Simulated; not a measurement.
# InPd2Er, a composed functional: a self-consistent calculation at fixed positions

Program: an electronic-structure code (development build), plane waves with its own PAW datasets. The cell matches entry 1524286 of the Crystallography Open Database, at 1.019 times its volume per atom.

## Input

Lengths are in Å, energies in eV and positions fractional. Keys for the starting density, mixing and convergence are left out.

```yaml
crystal:
  lattice:
    - [0.0, 3.3607787, 3.3607787]
    - [3.3607787, 0.0, 3.3607787]
    - [3.3607787, 3.3607787, 0.0]
  atoms:
    - { symbol: In, position: [0.0, 0.0, 0.0] }
    - { symbol: Pd, position: [0.25, 0.25, 0.25] }
    - { symbol: Pd, position: [0.75, 0.75, 0.75] }
    - { symbol: Er, position: [0.5, 0.5, 0.5] }
kpoints:
  mp_grid: { grid: [5, 5, 5], shift: [0.0, 0.0, 0.0] }
magnetization:
  spin_polarized: false
scf:
  occupations: { method: tetrahedron }
hamiltonian:
  pseudopotentials: { kind: paw }
  xc: { exchange: r2scan, correlation: pbe }
basis:
  ecutwfc: 500
```

## Result

- Free energy: -31679.5125 eV per cell, -7919.8781 eV per atom (its zero depends on the PAW datasets)
- Valence electrons: 71
- k-points at the start of the run: 63 (the crystal's symmetry wasn't imposed)
- Spin: not polarised

Electrons near each atom are the smooth valence density's integral over a sphere (radii in Å: In 1.40, Pd 1.40, Er 1.40). The spheres may overlap, only waves up to 11 Å⁻¹ are summed, and the values aren't ionic charges.

| Atom | Electrons |
|---|---|
| In 1 | 11.52 |
| Pd 2 | 17.35 |
| Pd 3 | 17.35 |
| Er 4 | 20.05 |

Long-wave Fourier components of the smooth valence density, as its integral over the cell times exp(-iG·r), in electrons:

| h k l | d, Å | Re | Im |
|---|---|---|---|
| 0 0 1 | 3.881 | -7.57 | 0.00 |
| 0 1 0 | 3.881 | -7.57 | 0.00 |
| 1 0 0 | 3.881 | -7.57 | 0.00 |
| 1 1 1 | 3.881 | -7.57 | 0.00 |
| 0 1 1 | 3.361 | -1.58 | 0.00 |
| 1 0 1 | 3.361 | -1.58 | 0.00 |
| 1 1 0 | 3.361 | -1.58 | 0.00 |
| 0 1 -1 | 2.376 | 36.7 | 0.00 |
| 1 0 -1 | 2.376 | 36.7 | 0.00 |
| 1 1 2 | 2.376 | 36.7 | 0.00 |
| 1 2 1 | 2.376 | 36.7 | 0.00 |
| 1 -1 0 | 2.376 | 36.7 | 0.00 |
| 2 1 1 | 2.376 | 36.7 | 0.00 |
| 0 1 2 | 2.027 | -5.56 | 0.00 |

This state isn't known to be the ground state.
